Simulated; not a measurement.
# Y3Ag3Mg3, r2SCAN: a self-consistent calculation at fixed positions

Program: an electronic-structure code (development build), plane waves with its own PAW datasets. The cell is a slab in vacuum. It was generated, and needn't be a real material.

## Input

Lengths are in Å, energies in eV and positions fractional. Keys for the starting density, mixing and convergence are left out.

```yaml
crystal:
  lattice:
    - [7.481571, 0.0, 0.0]
    - [-0.065505, -4.132672, 0.0]
    - [0.0, 0.0, 21.94602478]
  atoms:
    - { symbol: "Y", position: [0.7496, 0.466604, 0.42290696] }
    - { symbol: "Y", position: [0.876052, 0.558816, 0.61268612] }
    - { symbol: "Y", position: [0.215479, 0.444871, 0.48258522] }
    - { symbol: Ag, position: [0.428553, 0.013591, 0.39338708] }
    - { symbol: Ag, position: [0.953858, 0.009441, 0.51127088] }
    - { symbol: Ag, position: [0.446791, 0.459817, 0.60605851] }
    - { symbol: Mg, position: [0.565101, 0.046256, 0.54183261] }
    - { symbol: Mg, position: [0.198223, 0.947051, 0.61172986] }
    - { symbol: Mg, position: [0.083326, 0.959009, 0.38731388] }
kpoints:
  mp_grid: { grid: [3, 4, 1], shift: [0.5, 0.0, 0.0] }
magnetization:
  spin_polarized: false
scf:
  occupations: { method: gaussian, width: 0.1698 }
  lower_state_search: "off"
hamiltonian:
  pseudopotentials: { kind: paw }
  xc: r2scan
efield:
  axis: 3
  dipole_correction: true
basis:
  ecutwfc: 500
```

## Result

- Free energy: -40167.1453 eV per cell, -4463.0161 eV per atom (its zero depends on the PAW datasets)
- Energy extrapolated to zero smearing: -40167.0800 eV per cell
- Valence electrons: 120
- k-points at the start of the run: 7
- Spin: not polarised

Electrons near each atom are the smooth valence density's integral over a sphere (radii in Å: Y 1.40, Ag 1.40, Mg 1.40). The spheres may overlap, only waves up to 11 Å⁻¹ are summed, and the values aren't ionic charges.

| Atom | Electrons |
|---|---|
| Y 1 | 8.68 |
| Y 2 | 8.73 |
| Y 3 | 8.81 |
| Ag 4 | 18.05 |
| Ag 5 | 18.24 |
| Ag 6 | 18.13 |
| Mg 7 | 9.00 |
| Mg 8 | 8.96 |
| Mg 9 | 8.94 |

Long-wave Fourier components of the smooth valence density, as the integral over the cell of the density times exp(-iG·r), in electrons:

| h k l | d, Å | Re | Im |
|---|---|---|---|
| 0 0 1 | 21.946 | -102 | 4.62 |
| 0 0 2 | 10.973 | 55.6 | -6.86 |
| 1 0 0 | 7.481 | -4.56 | -11.5 |
| 0 0 3 | 7.315 | -4.62 | 6.15 |
| 1 0 1 | 7.081 | 0.77 | 7.33 |
| 1 0 -1 | 7.081 | 2.21 | 8.69 |
| 1 0 2 | 6.181 | 7.51 | 2.05 |
| 1 0 -2 | 6.181 | 5.39 | -1.14 |
| 0 0 4 | 5.487 | -29.2 | -3.93 |
| 1 0 3 | 5.230 | -17.1 | -11.9 |
| 1 0 -3 | 5.230 | -15.0 | -6.73 |
| 1 0 4 | 4.424 | 24.7 | 17.0 |
| 1 0 -4 | 4.424 | 22.1 | 10.6 |
| 0 0 5 | 4.389 | 35.3 | 2.34 |

This state isn't known to be the ground state.
